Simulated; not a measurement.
# SnBr3Mn, r2SCAN with spin-orbit coupling: a self-consistent calculation at fixed positions

Program: an electronic-structure code (development build), plane waves with its own PAW datasets. The cell is a known structure type with other elements put in, then strained and with its atoms displaced. It was generated, and needn't be a real material.

## Input

Lengths are in Å, energies in eV and positions fractional. Keys for the starting density, mixing and convergence are left out.

```yaml
crystal:
  lattice:
    - [6.068823, -0.06525, -0.09534]
    - [-0.06525, 5.47198, -0.015174]
    - [-0.09534, -0.015174, 5.716218]
  atoms:
    - { symbol: Sn, position: [0.49758, 0.504941, 0.490315] }
    - { symbol: Br, position: [0.007891, 0.506932, 0.503946] }
    - { symbol: Br, position: [0.505987, 0.994892, 0.492386] }
    - { symbol: Br, position: [0.509601, 0.502925, 0.021654] }
    - { symbol: Mn, position: [0.002908, 0.003281, 0.000795] }
kpoints:
  mp_grid: { grid: [3, 4, 3], shift: [0.0, 0.5, 0.5] }
magnetization:
  noncollinear: true
  spin_orbit: true
scf:
  occupations: { method: gaussian, width: 0.0397 }
hamiltonian:
  pseudopotentials: { kind: paw_fr }
  xc: r2scan
basis:
  ecutwfc: 500
```

## Result

- Free energy: -18295.5479 eV per cell, -3659.1096 eV per atom (its zero depends on the PAW datasets)
- Energy extrapolated to zero smearing: -18295.5476 eV per cell
- Valence electrons: 50
- k-points at the start of the run: 18
- Spin: spinor wavefunctions, with every site's spin moment under 0.01 μB

Electrons near each atom are the smooth valence density's integral over a sphere (radii in Å: Sn 1.40, Br 1.40, Mn 1.40). The spheres may overlap, only waves up to 11 Å⁻¹ are summed, and the values aren't ionic charges.

| Atom | Electrons |
|---|---|
| Sn 1 | 12.06 |
| Br 2 | 6.03 |
| Br 3 | 6.13 |
| Br 4 | 6.10 |
| Mn 5 | 13.59 |

Long-wave Fourier components of the smooth valence density, as its integral over the cell times exp(-iG·r), in electrons:

| h k l | d, Å | Re | Im |
|---|---|---|---|
| 1 0 0 | 6.065 | -4.24 | -0.14 |
| 0 0 1 | 5.714 | -4.06 | -1.63 |
| 0 1 0 | 5.471 | -3.87 | 0.59 |
| 1 0 -1 | 4.228 | 17.6 | -1.23 |
| 1 -1 0 | 4.109 | 17.5 | 0.63 |
| 1 0 1 | 4.093 | 17.5 | 1.70 |
| 1 1 0 | 4.017 | 17.4 | -0.52 |
| 0 1 -1 | 3.963 | 17.2 | -1.57 |
| 0 1 1 | 3.940 | 17.3 | 0.01 |
| 1 -1 -1 | 3.364 | 12.5 | 0.19 |
| 1 1 -1 | 3.327 | 12.5 | 0.07 |
| 1 -1 1 | 3.309 | 12.4 | -1.72 |
| 1 1 1 | 3.247 | 12.0 | -1.80 |
| 2 0 0 | 3.033 | 27.4 | -1.01 |

A later search on this cell and these settings reached a state 1069 meV per atom lower, so the state above isn't the ground state.
